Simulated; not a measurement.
# SnUNi, PBE +U: a self-consistent calculation at fixed positions

Program: an electronic-structure code (development build), plane waves with its own PAW datasets. The cell matches entry 1522659 of the Crystallography Open Database, at 1.020 times its volume per atom.

## Input

Lengths are in Å, energies in eV and positions fractional. Keys for the starting density, mixing and convergence are left out.

```yaml
crystal:
  lattice:
    - [0.0, 3.21390229, 3.21390229]
    - [3.21390229, 0.0, 3.21390229]
    - [3.21390229, 3.21390229, 0.0]
  atoms:
    - { symbol: Sn, position: [0.0, 0.0, 0.0] }
    - { symbol: U, position: [0.5, 0.5, 0.5] }
    - { symbol: Ni, position: [0.25, 0.25, 0.25] }
kpoints:
  mp_grid: { grid: [5, 5, 5], shift: [0.0, 0.0, 0.0] }
magnetization:
  spin_polarized: true
scf:
  occupations: { method: fermi_dirac }
hamiltonian:
  pseudopotentials: { kind: paw }
  xc: pbe
  hubbard:
    projectors: all-electron-ortho-atomic
    sites:
      - { species: Ni, l: d, u_eff: 1.06 }
      - { species: U, l: f, u_eff: 2.88 }
basis:
  ecutwfc: 420
```

## Result

- Free energy: -25953.2541 eV per cell, -8651.0847 eV per atom (its zero depends on the PAW datasets)
- Energy extrapolated to zero smearing: -25953.2459 eV per cell
- Valence electrons: 46
- k-points at the start of the run: 63 (the crystal's symmetry wasn't imposed)
- Spin: collinear
- Total spin moment of the cell: about 2.0 μB

Electrons near each atom are the smooth valence density's integral over a sphere (radii in Å: Sn 1.40, U 1.40, Ni 1.38). The spheres may overlap, only waves up to 11 Å⁻¹ are summed, and the values aren't ionic charges. The spin moments are the program's own, from other spheres that don't overlap.

| Atom | Electrons | Spin moment, μB |
|---|---|---|
| Sn 1 | 12.44 | -0.02 |
| U 2 | 10.84 | 1.90 |
| Ni 3 | 17.84 | -0.10 |

Long-wave Fourier components of the smooth valence density, as the integral over the cell of the density times exp(-iG·r), in electrons:

| h k l | d, Å | Re | Im |
|---|---|---|---|
| 0 0 1 | 3.711 | 2.33 | -14.9 |
| 0 1 0 | 3.711 | 2.32 | -15.0 |
| 1 0 0 | 3.711 | 2.33 | -14.9 |
| 1 1 1 | 3.711 | 2.33 | 14.9 |
| 0 1 1 | 3.214 | 0.55 | 0.01 |
| 1 0 1 | 3.214 | 0.55 | -0.01 |
| 1 1 0 | 3.214 | 0.55 | 0.01 |
| 0 1 -1 | 2.273 | 20.6 | 0.01 |
| 1 0 -1 | 2.273 | 20.6 | 0.00 |
| 1 1 2 | 2.273 | 20.6 | 0.00 |
| 1 2 1 | 2.273 | 20.6 | 0.01 |
| 1 -1 0 | 2.273 | 20.6 | -0.01 |
| 2 1 1 | 2.273 | 20.6 | 0.00 |
| 0 1 2 | 1.938 | 3.17 | 10.1 |

This state isn't known to be the ground state. An open f shell has many self-consistent states, and a run often ends in a higher one.
